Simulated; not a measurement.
# SrBi2O6, LDA: a self-consistent calculation at fixed positions

Program: an electronic-structure code (development build), plane waves with its own PAW datasets. The cell is strained, with displaced atoms. It was generated, and needn't be a real material.

## Input

Lengths are in Å, energies in eV and positions fractional. Keys for the starting density, mixing and convergence are left out.

```yaml
crystal:
  lattice:
    - [2.789002, 4.779482, -0.034062]
    - [-2.841391, 4.809729, -0.037954]
    - [0.003752, -0.040073, 5.501979]
  atoms:
    - { symbol: Sr, position: [0.03201, 0.984467, 0.990203] }
    - { symbol: Bi, position: [0.299562, 0.378864, 0.500487] }
    - { symbol: Bi, position: [0.673495, 0.639578, 0.501789] }
    - { symbol: O, position: [0.620827, 0.344433, 0.266255] }
    - { symbol: O, position: [0.01394, 0.608521, 0.320958] }
    - { symbol: O, position: [0.40475, 0.994441, 0.285185] }
    - { symbol: O, position: [0.016656, 0.365099, 0.716451] }
    - { symbol: O, position: [0.374289, 0.605183, 0.675599] }
    - { symbol: O, position: [0.612246, 0.004841, 0.74173] }
kpoints:
  mp_grid: { grid: [4, 4, 3], shift: [0.0, 0.0, 0.0] }
magnetization:
  spin_polarized: false
scf:
  occupations: { method: fermi_dirac }
  lower_state_search: "off"
hamiltonian:
  pseudopotentials: { kind: paw }
  xc: lda
basis:
  ecutwfc: 420
```

## Result

- Free energy: -30940.9673 eV per cell, -3437.8853 eV per atom (its zero depends on the PAW datasets)
- Energy extrapolated to zero smearing: -30940.9615 eV per cell
- Valence electrons: 76
- k-points at the start of the run: 26
- Spin: not polarised

Electrons near each atom are the smooth valence density's integral over a sphere (radii in Å: Sr 1.40, Bi 1.40, O 0.95). The spheres may overlap, only waves up to 11 Å⁻¹ are summed, and the values aren't ionic charges.

| Atom | Electrons |
|---|---|
| Sr 1 | 7.95 |
| Bi 2 | 14.13 |
| Bi 3 | 13.13 |
| O 4 | 5.56 |
| O 5 | 5.88 |
| O 6 | 5.54 |
| O 7 | 5.67 |
| O 8 | 5.91 |
| O 9 | 5.48 |

Long-wave Fourier components of the smooth valence density, as its integral over the cell times exp(-iG·r), in electrons:

| h k l | d, Å | Re | Im |
|---|---|---|---|
| 0 0 1 | 5.502 | -24.2 | 0.59 |
| 0 1 0 | 4.878 | -12.4 | -0.30 |
| 1 0 0 | 4.832 | -7.40 | -2.74 |
| 1 1 0 | 4.794 | -7.88 | 1.48 |
| 0 1 -1 | 3.666 | 21.4 | -1.63 |
| 1 0 -1 | 3.642 | 11.7 | 0.11 |
| 1 1 -1 | 3.641 | 13.0 | -0.81 |
| 0 1 1 | 3.634 | 21.1 | -1.80 |
| 1 0 1 | 3.619 | 13.1 | 2.80 |
| 1 1 1 | 3.588 | 14.4 | -1.36 |
| 1 -1 0 | 2.815 | 4.38 | 2.18 |
| 1 2 0 | 2.792 | 6.65 | -1.91 |
| 2 1 0 | 2.767 | 7.59 | -0.41 |
| 0 0 2 | 2.751 | -2.62 | 0.70 |

This state isn't known to be the ground state.
